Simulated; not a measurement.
# Ni2Te2, PBE +U: a self-consistent calculation at fixed positions

Program: an electronic-structure code (development build), plane waves with its own PAW datasets. The cell is a known structure type with other elements put in, at an estimated volume. It was generated, and needn't be a real material.

## Input

Lengths are in Å, energies in eV and positions fractional. Keys for the starting density, mixing and convergence are left out.

```yaml
crystal:
  lattice:
    - [3.09128571, 3.09128571, 0.0]
    - [-3.09128571, 3.09128571, 0.0]
    - [0.0, 0.0, 6.18257143]
  atoms:
    - { symbol: Ni, position: [0.0, 0.0, 0.0], spin: 2.0 }
    - { symbol: Ni, position: [0.5, 0.5, 0.5], spin: 2.0 }
    - { symbol: Te, position: [0.5, 0.0, 0.25] }
    - { symbol: Te, position: [0.0, 0.5, 0.75] }
kpoints:
  mp_grid: { grid: [4, 4, 3], shift: [0.0, 0.0, 0.0] }
magnetization:
  spin_polarized: true
scf:
  occupations: { method: fermi_dirac, width: 0.0536 }
hamiltonian:
  pseudopotentials: { kind: paw }
  xc: pbe
  hubbard:
    projectors: all-electron-ortho-atomic
    sites: [{ species: Ni, l: d, u_eff: 6.75 }]
basis:
  ecutwfc: 420
```

## Result

- Free energy: -25634.9554 eV per cell, -6408.7389 eV per atom (its zero depends on the PAW datasets)
- Energy extrapolated to zero smearing: -25634.9457 eV per cell
- Valence electrons: 68
- k-points at the start of the run: 26 (the crystal's symmetry wasn't imposed)
- Spin: collinear
- Total spin moment of the cell: about 1.8 μB

Electrons near each atom are the smooth valence density's integral over a sphere (radii in Å: Ni 1.38, Te 1.40). The spheres may overlap, only waves up to 11 Å⁻¹ are summed, and the values aren't ionic charges. The spin moments are the program's own, from other spheres that don't overlap.

| Atom | Electrons | Spin moment, μB |
|---|---|---|
| Ni 1 | 17.31 | 0.98 |
| Ni 2 | 17.31 | 0.98 |
| Te 3 | 13.99 | -0.06 |
| Te 4 | 13.99 | -0.06 |

Long-wave Fourier components of the smooth valence density, as the integral over the cell of the density times exp(-iG·r), in electrons:

| h k l | d, Å | Re | Im |
|---|---|---|---|
| 0 1 1 | 3.570 | 29.2 | -21.4 |
| 0 1 -1 | 3.570 | 29.2 | 21.4 |
| 1 0 1 | 3.570 | 29.3 | 21.3 |
| 1 0 -1 | 3.570 | 29.2 | -21.4 |
| 0 0 2 | 3.091 | 8.37 | -0.05 |
| 1 1 0 | 3.091 | 8.37 | -0.05 |
| 1 -1 0 | 3.091 | 8.37 | -0.05 |
| 1 1 2 | 2.186 | 36.1 | 0.02 |
| 1 1 -2 | 2.186 | 35.9 | 0.00 |
| 1 -1 2 | 2.186 | 36.1 | 0.02 |
| 1 -1 -2 | 2.186 | 35.9 | 0.00 |
| 0 2 0 | 2.186 | 35.9 | 0.00 |
| 2 0 0 | 2.186 | 36.1 | 0.02 |
| 0 1 3 | 1.864 | 19.8 | 10.8 |

This state isn't known to be the ground state.
